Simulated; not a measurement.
# Ba2Mn2Ge2F2, a composed functional: a self-consistent calculation at fixed positions

Program: an electronic-structure code (development build), plane waves with its own PAW datasets. The cell is a known structure type with other elements put in, then strained and with its atoms displaced. It was generated, and needn't be a real material.

## Input

Lengths are in Å, energies in eV and positions fractional. Keys for the starting density, mixing and convergence are left out.

```yaml
crystal:
  lattice:
    - [4.304855, 0.008293, 0.004781]
    - [0.008293, 4.283875, 0.009781]
    - [0.010873, 0.022242, 9.502032]
  atoms:
    - { symbol: Ba, position: [0.22633, 0.247411, 0.310139] }
    - { symbol: Ba, position: [0.76382, 0.749593, 0.652862] }
    - { symbol: Mn, position: [0.23335, 0.750277, 0.012922] }
    - { symbol: Mn, position: [0.764849, 0.31637, 0.014246] }
    - { symbol: Ge, position: [0.71822, 0.786277, 0.139292] }
    - { symbol: Ge, position: [0.271595, 0.250791, 0.827498] }
    - { symbol: F, position: [0.228672, 0.740119, 0.493278] }
    - { symbol: F, position: [0.756047, 0.245537, 0.489988] }
kpoints:
  mp_grid: { grid: [4, 4, 2], shift: [0.5, 0.5, 0.0] }
magnetization:
  spin_polarized: false
scf:
  occupations: { method: fermi_dirac }
  lower_state_search: "off"
hamiltonian:
  pseudopotentials: { kind: paw }
  xc: { exchange: { rpbe: 0.32, slater: 0.68 }, correlation: pbesol }
basis:
  ecutwfc: 420
```

## Result

- Free energy: -29345.0181 eV per cell, -3668.1273 eV per atom (its zero depends on the PAW datasets)
- Energy extrapolated to zero smearing: -29344.8474 eV per cell
- Valence electrons: 92
- k-points at the start of the run: 16
- Spin: not polarised

Electrons near each atom are the smooth valence density's integral over a sphere (radii in Å: Ba 1.40, Mn 1.40, Ge 1.40, F 0.96). The spheres may overlap, only waves up to 11 Å⁻¹ are summed, and the values aren't ionic charges.

| Atom | Electrons |
|---|---|
| Ba 1 | 7.34 |
| Ba 2 | 7.33 |
| Mn 3 | 14.27 |
| Mn 4 | 14.28 |
| Ge 5 | 13.17 |
| Ge 6 | 12.76 |
| F 7 | 6.66 |
| F 8 | 6.66 |

Long-wave Fourier components of the smooth valence density, as its integral over the cell times exp(-iG·r), in electrons:

| h k l | d, Å | Re | Im |
|---|---|---|---|
| 0 0 1 | 9.502 | 21.6 | -2.58 |
| 0 0 2 | 4.751 | 22.6 | -6.47 |
| 1 0 0 | 4.305 | 1.03 | -0.02 |
| 0 1 0 | 4.284 | -2.61 | 0.75 |
| 1 0 1 | 3.925 | 7.99 | 0.52 |
| 1 0 -1 | 3.918 | -10.7 | 0.98 |
| 0 1 1 | 3.912 | 5.90 | 0.13 |
| 0 1 -1 | 3.898 | -12.0 | 3.37 |
| 1 0 2 | 3.194 | 27.6 | 5.91 |
| 0 1 2 | 3.189 | 19.3 | 4.87 |
| 1 0 -2 | 3.187 | -20.2 | 4.60 |
| 0 1 -2 | 3.174 | -29.0 | 7.71 |
| 0 0 3 | 3.167 | -2.18 | -10.7 |
| 1 1 0 | 3.042 | 4.09 | -1.66 |

This state isn't known to be the ground state.
